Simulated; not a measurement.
# Pb2Sn6, a composed functional: a self-consistent calculation at fixed positions

Program: an electronic-structure code (development build), plane waves with its own PAW datasets. The cell is disordered. It was generated, and needn't be a real material.

## Input

Lengths are in Å, energies in eV and positions fractional. Keys for the starting density, mixing and convergence are left out.

```yaml
crystal:
  lattice:
    - [7.428571, -0.880601, 0.388345]
    - [-0.263429, 5.302459, 0.159901]
    - [1.32233, -0.609286, 6.21306]
  atoms:
    - { symbol: Pb, position: [0.64251, 0.229441, 0.009663] }
    - { symbol: Pb, position: [0.867346, 0.252225, 0.502877] }
    - { symbol: Sn, position: [0.547975, 0.665848, 0.748192] }
    - { symbol: Sn, position: [0.119289, 0.680476, 0.776523] }
    - { symbol: Sn, position: [0.20503, 0.031456, 0.165093] }
    - { symbol: Sn, position: [0.429921, 0.117811, 0.53853] }
    - { symbol: Sn, position: [0.362847, 0.581047, 0.306842] }
    - { symbol: Sn, position: [0.793009, 0.780656, 0.182183] }
kpoints:
  mp_grid: { grid: [3, 4, 3], shift: [0.0, 0.5, 0.0] }
magnetization:
  spin_polarized: false
scf:
  occupations: { method: fermi_dirac }
  lower_state_search: "off"
hamiltonian:
  pseudopotentials: { kind: paw }
  xc: { exchange: rpw86, correlation: lda }
basis:
  ecutwfc: 420
```

## Result

- Free energy: -60955.2752 eV per cell, -7619.4094 eV per atom (its zero depends on the PAW datasets)
- Energy extrapolated to zero smearing: -60955.1858 eV per cell
- Valence electrons: 112
- k-points at the start of the run: 18
- Spin: not polarised

Electrons near each atom are the smooth valence density's integral over a sphere (radii in Å: Pb 1.40, Sn 1.40). The spheres may overlap, only waves up to 11 Å⁻¹ are summed, and the values aren't ionic charges.

| Atom | Electrons |
|---|---|
| Pb 1 | 12.09 |
| Pb 2 | 12.02 |
| Sn 3 | 12.21 |
| Sn 4 | 12.21 |
| Sn 5 | 12.24 |
| Sn 6 | 12.26 |
| Sn 7 | 12.28 |
| Sn 8 | 12.24 |

Long-wave Fourier components of the smooth valence density, as its integral over the cell times exp(-iG·r), in electrons:

| h k l | d, Å | Re | Im |
|---|---|---|---|
| 1 0 0 | 7.136 | -14.8 | -0.86 |
| 0 0 1 | 6.146 | -2.94 | -6.29 |
| 1 0 1 | 5.399 | 0.91 | 2.73 |
| 0 1 0 | 5.236 | 2.51 | 4.94 |
| 1 -1 0 | 4.561 | -4.92 | -5.10 |
| 1 0 -1 | 4.155 | 4.10 | 8.04 |
| 1 -1 1 | 4.061 | 6.53 | -28.8 |
| 0 1 -1 | 4.054 | 6.98 | 19.1 |
| 1 1 0 | 3.947 | 10.5 | 1.05 |
| 0 1 1 | 3.921 | -2.13 | -0.13 |
| 2 0 0 | 3.568 | -5.83 | 1.79 |
| 1 1 1 | 3.515 | 1.63 | 8.23 |
| 2 0 1 | 3.505 | 7.06 | -4.17 |
| 1 -1 -1 | 3.362 | 6.48 | 5.61 |

This state isn't known to be the ground state.
